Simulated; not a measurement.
# Ni4SeS3Sb4, PBE: a self-consistent calculation at fixed positions

Program: an electronic-structure code (development build), plane waves with its own PAW datasets. The cell is a crystal's, with a point defect. It was generated, and needn't be a real material.

## Input

Lengths are in Å, energies in eV and positions fractional. Keys for the starting density, mixing and convergence are left out.

```yaml
crystal:
  lattice:
    - [5.873115, 0.054066, -0.007725]
    - [0.054066, 5.963535, -0.007412]
    - [-0.007725, -0.007412, 5.943151]
  atoms:
    - { symbol: Ni, position: [0.979887, 0.979566, 0.982761], spin: 2.0 }
    - { symbol: Ni, position: [0.530328, 0.040978, 0.480434], spin: 2.0 }
    - { symbol: Ni, position: [0.487551, 0.517543, 0.016846], spin: 2.0 }
    - { symbol: Ni, position: [0.02945, 0.491017, 0.523167], spin: 2.0 }
    - { symbol: Se, position: [0.375187, 0.377342, 0.399179], spin: 0.0 }
    - { symbol: S, position: [0.112613, 0.604601, 0.884891], spin: 0.0 }
    - { symbol: S, position: [0.870049, 0.115098, 0.608499], spin: 0.0 }
    - { symbol: S, position: [0.610404, 0.896023, 0.099112], spin: 0.0 }
    - { symbol: Sb, position: [0.634396, 0.624421, 0.626095], spin: 0.0 }
    - { symbol: Sb, position: [0.888013, 0.371852, 0.129103], spin: 0.0 }
    - { symbol: Sb, position: [0.137361, 0.884843, 0.395106], spin: 0.0 }
    - { symbol: Sb, position: [0.365629, 0.122255, 0.878953], spin: 0.0 }
kpoints:
  mp_grid: { grid: [3, 3, 3], shift: [0.5, 0.0, 0.0] }
magnetization:
  spin_polarized: true
scf:
  occupations: { method: methfessel_paxton, width: 0.1616 }
hamiltonian:
  pseudopotentials: { kind: paw }
  xc: pbe
total_charge: 1
basis:
  ecutwfc: 420
```

## Result

- Free energy: -57488.0142 eV per cell, -4790.6678 eV per atom (its zero depends on the PAW datasets)
- Energy extrapolated to zero smearing: -57488.0148 eV per cell
- Valence electrons: 165
- k-points at the start of the run: 14
- Spin: collinear, with every site's spin moment under 0.01 μB

Electrons near each atom are the smooth valence density's integral over a sphere (radii in Å: Ni 1.38, Se 1.40, S 1.32, Sb 1.40). The spheres may overlap, only waves up to 11 Å⁻¹ are summed, and the values aren't ionic charges.

| Atom | Electrons |
|---|---|
| Ni 1 | 17.76 |
| Ni 2 | 18.01 |
| Ni 3 | 17.73 |
| Ni 4 | 17.97 |
| Se 5 | 15.32 |
| S 6 | 5.41 |
| S 7 | 5.44 |
| S 8 | 5.42 |
| Sb 9 | 13.13 |
| Sb 10 | 13.13 |
| Sb 11 | 13.12 |
| Sb 12 | 13.18 |

Long-wave Fourier components of the smooth valence density, as its integral over the cell times exp(-iG·r), in electrons:

| h k l | d, Å | Re | Im |
|---|---|---|---|
| 0 1 0 | 5.963 | -6.33 | -9.08 |
| 0 0 1 | 5.943 | -8.58 | -3.79 |
| 1 0 0 | 5.872 | -5.83 | -7.11 |
| 1 1 0 | 4.223 | -0.83 | 4.79 |
| 0 1 -1 | 4.215 | 11.0 | -4.03 |
| 0 1 1 | 4.204 | -0.57 | 2.03 |
| 1 0 -1 | 4.183 | 8.68 | 8.37 |
| 1 0 1 | 4.172 | 1.21 | 2.95 |
| 1 -1 0 | 4.146 | 8.74 | -8.08 |
| 1 1 -1 | 3.448 | 30.6 | -1.69 |
| 1 1 1 | 3.437 | 39.4 | -21.3 |
| 1 -1 -1 | 3.401 | 29.7 | -3.59 |
| 1 -1 1 | 3.400 | 32.4 | 7.57 |
| 0 2 0 | 2.981 | 54.8 | 3.47 |

This state isn't known to be the ground state.
